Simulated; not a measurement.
# CuNH3Br3, PBE: a self-consistent calculation at fixed positions

Program: an electronic-structure code (development build), plane waves with its own PAW datasets. The system is an isolated atom, molecule or cluster in a periodic box.

## Input

Lengths are in Å, energies in eV and positions fractional. Keys for the starting density, mixing and convergence are left out.

```yaml
crystal:
  lattice:
    - [15.904112, 0.0, 0.0]
    - [0.0, 15.904112, 0.0]
    - [0.0, 0.0, 15.904112]
  atoms:
    - { symbol: Cu, position: [0.5, 0.5, 0.5] }
    - { symbol: "N", position: [0.616337068, 0.5, 0.5] }
    - { symbol: H, position: [0.639425437, 0.5, 0.559834298] }
    - { symbol: H, position: [0.639425437, 0.448181978, 0.470082851] }
    - { symbol: H, position: [0.639425437, 0.551818022, 0.470082851] }
    - { symbol: Br, position: [0.5, 0.645787164, 0.5] }
    - { symbol: Br, position: [0.354212836, 0.5, 0.5] }
    - { symbol: Br, position: [0.5, 0.354212836, 0.5] }
kpoints:
  mp_grid: { grid: [1, 1, 1], shift: [0.0, 0.0, 0.0] }
magnetization:
  spin_polarized: false
scf:
  occupations: { method: gaussian, width: 0.0713 }
  lower_state_search: "off"
hamiltonian:
  pseudopotentials: { kind: paw }
  xc: pbe
basis:
  ecutwfc: 420
```

## Result

- Free energy: -15408.2792 eV per cell, -1926.0349 eV per atom (its zero depends on the PAW datasets)
- Energy extrapolated to zero smearing: -15408.2792 eV per cell
- Valence electrons: 48
- k-points at the start of the run: 1
- Spin: not polarised

Electrons near each atom are the smooth valence density's integral over a sphere (radii in Å: Cu 1.40, N 1.02, H 0.66, Br 1.40). The spheres may overlap, only waves up to 11 Å⁻¹ are summed, and the values aren't ionic charges.

| Atom | Electrons |
|---|---|
| Cu 1 | 18.99 |
| N 2 | 5.54 |
| H 3 | 0.94 |
| H 4 | 0.95 |
| H 5 | 0.95 |
| Br 6 | 6.02 |
| Br 7 | 5.99 |
| Br 8 | 6.02 |

Long-wave Fourier components of the smooth valence density, as its integral over the cell times exp(-iG·r), in electrons:

| h k l | d, Å | Re | Im |
|---|---|---|---|
| 0 0 1 | 15.904 | -46.9 | -0.01 |
| 0 1 0 | 15.904 | -41.4 | 0.00 |
| 1 0 0 | 15.904 | -42.1 | -0.23 |
| 0 1 1 | 11.246 | 40.5 | -0.01 |
| 0 1 -1 | 11.246 | 40.5 | 0.01 |
| 1 0 1 | 11.246 | 41.1 | 0.18 |
| 1 0 -1 | 11.246 | 41.1 | 0.17 |
| 1 1 0 | 11.246 | 35.9 | 0.20 |
| 1 -1 0 | 11.246 | 35.9 | 0.20 |
| 1 1 1 | 9.182 | -35.2 | -0.14 |
| 1 1 -1 | 9.182 | -35.2 | -0.15 |
| 1 -1 1 | 9.182 | -35.2 | -0.14 |
| 1 -1 -1 | 9.182 | -35.2 | -0.15 |
| 0 0 2 | 7.952 | 43.6 | 0.04 |

This state isn't known to be the ground state.
